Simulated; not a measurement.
# CoO, a composed functional: a self-consistent calculation at fixed positions

Program: an electronic-structure code (development build), plane waves with its own PAW datasets. The cell is a known structure type with other elements put in, at an estimated volume. It was generated, and needn't be a real material.

## Input

Lengths are in Å, energies in eV and positions fractional. Keys for the starting density, mixing and convergence are left out.

```yaml
crystal:
  lattice:
    - [0.0, 2.16826, 2.16826]
    - [2.16826, 0.0, 2.16826]
    - [2.16826, 2.16826, 0.0]
  atoms:
    - { symbol: Co, position: [0.0, 0.0, 0.0], spin: 3.0 }
    - { symbol: O, position: [0.5, 0.5, 0.5] }
kpoints:
  mp_grid: { grid: [7, 7, 7], shift: [0, 0, 0] }
magnetization:
  spin_polarized: true
scf:
  occupations: { method: fermi_dirac }
hamiltonian:
  pseudopotentials: { kind: paw }
  xc: { preset: r2scan0, exx: 0.304 }
basis:
  ecutwfc: 500
```

## Result

- Free energy: -5697.5948 eV per cell, -2848.7974 eV per atom (its zero depends on the PAW datasets)
- Energy extrapolated to zero smearing: -5697.5948 eV per cell
- Valence electrons: 23
- k-points at the start of the run: 20
- Spin: collinear
- Total spin moment of the cell: about 3.0 μB

Electrons near each atom are the smooth valence density's integral over a sphere (radii in Å: Co 1.39, O 0.95). The spheres may overlap, only waves up to 11 Å⁻¹ are summed, and the values aren't ionic charges. The spin moments are the program's own, from other spheres that don't overlap.

| Atom | Electrons | Spin moment, μB |
|---|---|---|
| Co 1 | 16.23 | 2.71 |
| O 2 | 5.82 | 0.19 |

Long-wave Fourier components of the smooth valence density, as its integral over the cell times exp(-iG·r), in electrons:

| h k l | d, Å | Re | Im |
|---|---|---|---|
| 0 0 1 | 2.504 | 7.33 | 0.00 |
| 0 1 0 | 2.504 | 7.33 | 0.00 |
| 1 0 0 | 2.504 | 7.36 | 0.00 |
| 1 1 1 | 2.504 | 7.33 | 0.00 |
| 0 1 1 | 2.168 | 13.6 | 0.00 |
| 1 0 1 | 2.168 | 13.6 | 0.00 |
| 1 1 0 | 2.168 | 13.6 | 0.00 |
| 0 1 -1 | 1.533 | 9.17 | 0.00 |
| 1 0 -1 | 1.533 | 9.33 | 0.00 |
| 1 1 2 | 1.533 | 9.17 | 0.00 |
| 1 2 1 | 1.533 | 9.17 | 0.00 |
| 1 -1 0 | 1.533 | 9.33 | 0.00 |
| 2 1 1 | 1.533 | 9.33 | 0.00 |
| 0 1 2 | 1.308 | 4.74 | 0.00 |

This state isn't known to be the ground state. A hybrid can settle in a wrong state on a partly filled d or f shell, so these values are doubtful.
